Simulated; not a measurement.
# ScC2, PBE0: a self-consistent calculation at fixed positions

Program: an electronic-structure code (development build), plane waves with its own PAW datasets. The cell is a known structure type with other elements put in, at an estimated volume, with no exact symmetry. It was generated, and needn't be a real material.

## Input

Lengths are in Å, energies in eV and positions fractional. Keys for the starting density, mixing and convergence are left out.

```yaml
crystal:
  lattice:
    - [-0.01096224, 3.51429511, -0.07949892]
    - [3.57865584, -0.01096224, 0.001976]
    - [1.78219536, 1.81810676, -2.90732036]
  atoms:
    - { symbol: Sc, position: [0.002304, 0.010029, 0.981732] }
    - { symbol: C, position: [0.374365, 0.384057, 0.190898] }
    - { symbol: C, position: [0.588912, 0.584228, 0.777149] }
kpoints:
  mp_grid: { grid: [2, 2, 2], shift: [0, 0, 0] }
magnetization:
  spin_polarized: false
scf:
  occupations: { method: gaussian, width: 0.0196 }
hamiltonian:
  pseudopotentials: { kind: paw }
  xc: pbe0
basis:
  ecutwfc: 420
```

## Result

The hybrid ran on the mesh above. Its free energy and density were then corrected to a 6×6×6 mesh, by adding the change that a PBE run showed between the two meshes.

- Free energy: -2638.3376 eV per cell, -879.4459 eV per atom (its zero depends on the PAW datasets)
- Valence electrons: 19
- k-points at the start of the run: 8
- Spin: not polarised

Electrons near each atom are the smooth valence density's integral over a sphere (radii in Å: Sc 1.40, C 1.06). The spheres may overlap, only waves up to 11 Å⁻¹ are summed, and the values aren't ionic charges.

| Atom | Electrons |
|---|---|
| Sc 1 | 9.56 |
| C 2 | 4.52 |
| C 3 | 4.53 |

Long-wave Fourier components of the smooth valence density, as its integral over the cell times exp(-iG·r), in electrons:

| h k l | d, Å | Re | Im |
|---|---|---|---|
| 1 0 1 | 3.057 | 2.50 | -0.21 |
| 0 1 0 | 3.037 | 2.43 | -0.80 |
| 0 1 1 | 3.034 | 2.62 | -0.43 |
| 1 0 0 | 2.935 | 2.54 | -0.52 |
| 0 0 1 | 2.866 | 6.91 | 0.78 |
| 1 -1 0 | 2.514 | 9.26 | 0.32 |
| 1 1 1 | 2.499 | 9.00 | 1.40 |
| 1 -1 1 | 1.922 | 4.48 | 0.70 |
| 1 1 2 | 1.914 | 4.32 | 0.82 |
| 1 -1 -1 | 1.859 | 4.13 | -0.28 |
| 1 1 0 | 1.854 | 4.18 | -0.16 |
| 0 2 1 | 1.789 | 5.30 | 0.55 |
| 2 0 1 | 1.756 | 5.07 | 0.90 |
| 1 0 2 | 1.712 | 3.39 | 0.77 |

This state isn't known to be the ground state.
